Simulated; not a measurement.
# S8Y4K2Cu2, PBE: a self-consistent calculation at fixed positions

Program: an electronic-structure code (development build), plane waves with its own PAW datasets. The cell is strained, with displaced atoms. It was generated, and needn't be a real material.

## Input

Lengths are in Å, energies in eV and positions fractional. Keys for the starting density, mixing and convergence are left out.

```yaml
crystal:
  lattice:
    - [3.898183, 0.007324, -0.055377]
    - [1.936712, -6.644624, -0.209508]
    - [0.191739, -0.372441, -13.290384]
  atoms:
    - { symbol: S, position: [0.257391, 0.47312, 0.388041] }
    - { symbol: S, position: [0.733583, 0.53177, 0.890352] }
    - { symbol: S, position: [0.739255, 0.522187, 0.609392] }
    - { symbol: S, position: [0.260961, 0.476274, 0.109569] }
    - { symbol: "Y", position: [0.365774, 0.272469, 0.938248] }
    - { symbol: "Y", position: [0.639115, 0.726663, 0.43315] }
    - { symbol: "Y", position: [0.631588, 0.732026, 0.061349] }
    - { symbol: "Y", position: [0.361988, 0.264925, 0.564903] }
    - { symbol: S, position: [0.006057, 0.994702, 0.00128] }
    - { symbol: S, position: [0.997303, 0.001027, 0.499021] }
    - { symbol: K, position: [0.108633, 0.780102, 0.751163] }
    - { symbol: K, position: [0.905278, 0.221381, 0.248552] }
    - { symbol: S, position: [0.429431, 0.134988, 0.749824] }
    - { symbol: S, position: [0.56841, 0.872431, 0.251683] }
    - { symbol: Cu, position: [0.829748, 0.329467, 0.748223] }
    - { symbol: Cu, position: [0.164966, 0.675054, 0.251652] }
kpoints:
  mp_grid: { grid: [5, 3, 2], shift: [0.5, 0.0, 0.5] }
magnetization:
  spin_polarized: false
scf:
  occupations: { method: fermi_dirac }
hamiltonian:
  pseudopotentials: { kind: paw }
  xc: pbe
basis:
  ecutwfc: 420
```

## Result

- Free energy: -38963.3895 eV per cell, -2435.2118 eV per atom (its zero depends on the PAW datasets)
- Energy extrapolated to zero smearing: -38963.3891 eV per cell
- Valence electrons: 148
- k-points at the start of the run: 15
- Spin: not polarised

Electrons near each atom are the smooth valence density's integral over a sphere (radii in Å: S 1.32, Y 1.40, K 1.40, Cu 1.40). The spheres may overlap, only waves up to 11 Å⁻¹ are summed, and the values aren't ionic charges.

| Atom | Electrons |
|---|---|
| S 1 | 5.57 |
| S 2 | 5.50 |
| S 3 | 5.57 |
| S 4 | 5.51 |
| Y 5 | 8.91 |
| Y 6 | 8.96 |
| Y 7 | 8.94 |
| Y 8 | 8.95 |
| S 9 | 5.43 |
| S 10 | 5.37 |
| K 11 | 7.88 |
| K 12 | 7.88 |
| S 13 | 5.52 |
| S 14 | 5.51 |
| Cu 15 | 18.87 |
| Cu 16 | 18.86 |

Long-wave Fourier components of the smooth valence density, as the integral over the cell of the density times exp(-iG·r), in electrons:

| h k l | d, Å | Re | Im |
|---|---|---|---|
| 0 0 1 | 13.271 | -0.09 | -0.25 |
| 0 1 0 | 6.641 | -21.3 | 0.29 |
| 0 0 2 | 6.636 | -22.0 | 0.23 |
| 0 1 1 | 6.075 | 35.2 | 0.15 |
| 0 1 -1 | 5.811 | -34.8 | 1.03 |
| 0 1 2 | 4.830 | 8.39 | -0.40 |
| 0 1 -2 | 4.569 | 11.7 | 0.33 |
| 0 0 3 | 4.424 | 2.15 | -0.15 |
| 0 1 3 | 3.780 | -0.25 | 0.79 |
| 1 0 0 | 3.744 | 7.95 | -0.34 |
| 1 1 0 | 3.734 | 7.83 | -0.43 |
| 1 1 1 | 3.636 | 17.6 | 0.71 |
| 1 0 1 | 3.615 | -19.3 | -1.19 |
| 1 0 -1 | 3.592 | 18.1 | 0.53 |

This state isn't known to be the ground state.
